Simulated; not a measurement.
# SnCs2Br6, ωPBEh: a self-consistent calculation at fixed positions

Program: an electronic-structure code (development build), plane waves with its own PAW datasets. The cell is a known structure type with other elements put in, at an estimated volume. It was generated, and needn't be a real material.

## Input

Lengths are in Å, energies in eV and positions fractional. Keys for the starting density, mixing and convergence are left out.

```yaml
crystal:
  lattice:
    - [0.0, 5.297901, 5.297901]
    - [5.297901, 0.0, 5.297901]
    - [5.297901, 5.297901, 0.0]
  atoms:
    - { symbol: Sn, position: [0.0, 0.0, 0.0] }
    - { symbol: Cs, position: [0.25, 0.25, 0.25] }
    - { symbol: Cs, position: [0.75, 0.75, 0.75] }
    - { symbol: Br, position: [0.76, 0.24, 0.24] }
    - { symbol: Br, position: [0.24, 0.76, 0.24] }
    - { symbol: Br, position: [0.24, 0.76, 0.76] }
    - { symbol: Br, position: [0.76, 0.24, 0.76] }
    - { symbol: Br, position: [0.24, 0.24, 0.76] }
    - { symbol: Br, position: [0.76, 0.76, 0.24] }
kpoints:
  mp_grid: { grid: [2, 2, 2], shift: [0, 0, 0] }
magnetization:
  spin_polarized: false
scf:
  occupations: { method: fermi_dirac }
hamiltonian:
  pseudopotentials: { kind: paw }
  xc: wpbeh
basis:
  ecutwfc: 420
```

## Result

The hybrid ran on the mesh above. Its free energy and density were then corrected to a 3×3×3 mesh, by adding the change that a PBE run showed between the two meshes.

- Free energy: -34087.3314 eV per cell, -3787.4813 eV per atom (its zero depends on the PAW datasets)
- Valence electrons: 74
- k-points at the start of the run: 3
- Spin: not polarised

Electrons near each atom are the smooth valence density's integral over a sphere (radii in Å: Sn 1.40, Cs 1.40, Br 1.40). The spheres may overlap, only waves up to 11 Å⁻¹ are summed, and the values aren't ionic charges.

| Atom | Electrons |
|---|---|
| Sn 1 | 12.32 |
| Cs 2 | 6.68 |
| Cs 3 | 6.68 |
| Br 4 | 6.14 |
| Br 5 | 6.14 |
| Br 6 | 6.14 |
| Br 7 | 6.14 |
| Br 8 | 6.14 |
| Br 9 | 6.14 |

Long-wave Fourier components of the smooth valence density, as its integral over the cell times exp(-iG·r), in electrons:

| h k l | d, Å | Re | Im |
|---|---|---|---|
| 0 1 0 | 6.117 | 14.0 | 0.00 |
| 1 0 0 | 6.117 | 14.0 | 0.00 |
| 1 1 1 | 6.117 | 14.0 | 0.00 |
| 0 0 1 | 6.117 | 14.0 | 0.00 |
| 0 1 1 | 5.298 | 9.77 | 0.00 |
| 1 0 1 | 5.298 | 9.77 | 0.00 |
| 1 1 0 | 5.298 | 9.77 | 0.00 |
| 1 2 1 | 3.746 | 10.0 | 0.00 |
| 2 1 1 | 3.746 | 10.0 | 0.00 |
| 0 1 -1 | 3.746 | 10.0 | 0.00 |
| 1 0 -1 | 3.746 | 10.0 | 0.00 |
| 1 1 2 | 3.746 | 10.0 | 0.00 |
| 1 -1 0 | 3.746 | 10.0 | 0.00 |
| 0 2 1 | 3.195 | 8.05 | 0.00 |

This state isn't known to be the ground state.
